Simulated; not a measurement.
# Ag2Sn2Dy2, PBE: a self-consistent calculation at fixed positions

Program: an electronic-structure code (development build), plane waves with its own PAW datasets. The cell matches entry 7209333 of the Crystallography Open Database, at 1.036 times its volume per atom.

## Input

Lengths are in Å, energies in eV and positions fractional. Keys for the starting density, mixing and convergence are left out.

```yaml
crystal:
  lattice:
    - [4.737988, 0.0, 0.0]
    - [-2.368994, 4.103221, 0.0]
    - [0.0, 0.0, 7.430234]
  atoms:
    - { symbol: Ag, position: [0.6667, 0.3333, 0.30797] }
    - { symbol: Ag, position: [0.3334, 0.6667, 0.80797] }
    - { symbol: Sn, position: [0.6667, 0.3333, 0.72] }
    - { symbol: Sn, position: [0.3334, 0.6667, 0.22] }
    - { symbol: Dy, position: [0.0, 0.0, 0.0] }
    - { symbol: Dy, position: [0.0, 0.0, 0.5] }
kpoints:
  mp_grid: { grid: [5, 5, 3], shift: [0.0, 0.0, 0.0] }
magnetization:
  spin_polarized: false
scf:
  occupations: { method: fermi_dirac }
  lower_state_search: "off"
hamiltonian:
  pseudopotentials: { kind: paw }
  xc: pbe
basis:
  ecutwfc: 420
```

## Result

- Free energy: -48436.5297 eV per cell, -8072.7550 eV per atom (its zero depends on the PAW datasets)
- Energy extrapolated to zero smearing: -48435.7241 eV per cell
- Valence electrons: 106
- k-points at the start of the run: 24
- Spin: not polarised

Electrons near each atom are the smooth valence density's integral over a sphere (radii in Å: Ag 1.40, Sn 1.40, Dy 1.40). The spheres may overlap, only waves up to 11 Å⁻¹ are summed, and the values aren't ionic charges.

| Atom | Electrons |
|---|---|
| Ag 1 | 18.17 |
| Ag 2 | 18.17 |
| Sn 3 | 12.37 |
| Sn 4 | 12.37 |
| Dy 5 | 17.88 |
| Dy 6 | 17.88 |

Long-wave Fourier components of the smooth valence density, as its integral over the cell times exp(-iG·r), in electrons:

| h k l | d, Å | Re | Im |
|---|---|---|---|
| 0 1 0 | 4.103 | 4.99 | 0.00 |
| 1 0 0 | 4.103 | 4.98 | 0.01 |
| 1 -1 0 | 4.103 | 4.98 | 0.01 |
| 0 0 2 | 3.715 | -10.5 | 12.1 |
| 0 1 1 | 3.592 | -6.91 | 11.8 |
| 0 1 -1 | 3.592 | 6.91 | 11.8 |
| 1 0 1 | 3.592 | 6.90 | -11.8 |
| 1 0 -1 | 3.592 | -6.91 | -11.8 |
| 1 -1 1 | 3.592 | -6.90 | 11.8 |
| 1 -1 -1 | 3.592 | 6.91 | 11.8 |
| 0 1 2 | 2.754 | 39.6 | -5.05 |
| 0 1 -2 | 2.754 | 39.6 | 5.05 |
| 1 0 2 | 2.754 | 39.6 | -5.06 |
| 1 0 -2 | 2.754 | 39.6 | 5.05 |

This state isn't known to be the ground state.
